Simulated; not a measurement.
# Cr2F12Mg2, PBE +U: a self-consistent calculation at fixed positions

Program: an electronic-structure code (development build), plane waves with its own PAW datasets. The cell matches entry 1525281 of the Crystallography Open Database, at 1.002 times its volume per atom.

## Input

Lengths are in Å, energies in eV and positions fractional. Keys for the starting density, mixing and convergence are left out.

```yaml
crystal:
  lattice:
    - [5.09459171, 2.94137368, 8.76818162]
    - [-2.54729586, 1.47068684, 4.38409081]
    - [0.0, -2.94136368, 4.38409081]
  atoms:
    - { symbol: Cr, position: [0.0, 0.0, 0.0] }
    - { symbol: Cr, position: [0.5, 0.0, 0.0] }
    - { symbol: F, position: [0.1225, 0.655, 0.86] }
    - { symbol: F, position: [0.6225, 0.655, 0.86] }
    - { symbol: F, position: [0.43, 0.245, 0.655] }
    - { symbol: F, position: [0.93, 0.245, 0.655] }
    - { symbol: F, position: [0.3275, 0.86, 0.245] }
    - { symbol: F, position: [0.8275, 0.86, 0.245] }
    - { symbol: F, position: [0.3775, 0.345, 0.14] }
    - { symbol: F, position: [0.8775, 0.345, 0.14] }
    - { symbol: F, position: [0.07, 0.755, 0.345] }
    - { symbol: F, position: [0.57, 0.755, 0.345] }
    - { symbol: F, position: [0.1725, 0.14, 0.755] }
    - { symbol: F, position: [0.6725, 0.14, 0.755] }
    - { symbol: Mg, position: [0.25, 0.5, 0.5] }
    - { symbol: Mg, position: [0.75, 0.5, 0.5] }
kpoints:
  mp_grid: { grid: [2, 4, 4], shift: [0.0, 0.5, 0.5] }
magnetization:
  spin_polarized: true
scf:
  occupations: { method: fermi_dirac }
hamiltonian:
  pseudopotentials: { kind: paw }
  xc: pbe
  hubbard:
    projectors: all-electron-ortho-atomic
    sites: [{ species: Cr, l: d, u_eff: 4.48 }]
basis:
  ecutwfc: 420
```

## Result

- Free energy: -20309.0974 eV per cell, -1269.3186 eV per atom (its zero depends on the PAW datasets)
- Energy extrapolated to zero smearing: -20309.0968 eV per cell
- Valence electrons: 132
- k-points at the start of the run: 16
- Spin: collinear
- Total spin moment of the cell: about 4.0 μB

Electrons near each atom are the smooth valence density's integral over a sphere (radii in Å: Cr 1.40, F 0.96, Mg 1.40). The spheres may overlap, only waves up to 11 Å⁻¹ are summed, and the values aren't ionic charges. The spin moments are the program's own, from other spheres that don't overlap.

| Atom | Electrons | Spin moment, μB |
|---|---|---|
| Cr 1 | 14.73 | 1.71 |
| Cr 2 | 14.73 | 1.71 |
| F 3 | 6.74 | -0.01 |
| F 4 | 6.74 | -0.01 |
| F 5 | 6.75 | -0.01 |
| F 6 | 6.75 | -0.01 |
| F 7 | 6.75 | -0.01 |
| F 8 | 6.75 | -0.01 |
| F 9 | 6.74 | -0.01 |
| F 10 | 6.74 | -0.01 |
| F 11 | 6.75 | -0.01 |
| F 12 | 6.75 | -0.01 |
| F 13 | 6.75 | -0.01 |
| F 14 | 6.75 | -0.01 |
| Mg 15 | 10.01 | 0.00 |
| Mg 16 | 10.01 | 0.00 |

Long-wave Fourier components of the smooth valence density, as its integral over the cell times exp(-iG·r), in electrons:

| h k l | d, Å | Re | Im |
|---|---|---|---|
| 2 1 1 | 4.384 | 10.5 | 0.00 |
| 0 0 1 | 4.183 | 8.13 | 0.00 |
| 0 1 0 | 4.183 | 8.14 | 0.00 |
| 2 0 0 | 4.183 | 8.14 | 0.00 |
| 2 1 0 | 3.664 | 49.6 | 0.00 |
| 2 0 1 | 3.664 | 49.6 | 0.00 |
| 0 1 1 | 3.664 | 49.6 | 0.00 |
| 2 2 1 | 2.636 | 18.0 | 0.00 |
| 4 1 1 | 2.636 | 18.0 | 0.00 |
| 2 1 2 | 2.636 | 18.0 | 0.00 |
| 0 1 -1 | 2.547 | 3.25 | 0.00 |
| 2 0 -1 | 2.547 | 3.25 | 0.00 |
| 2 -1 0 | 2.547 | 3.25 | 0.00 |
| 4 2 1 | 2.259 | 1.78 | 0.00 |

This state isn't known to be the ground state.
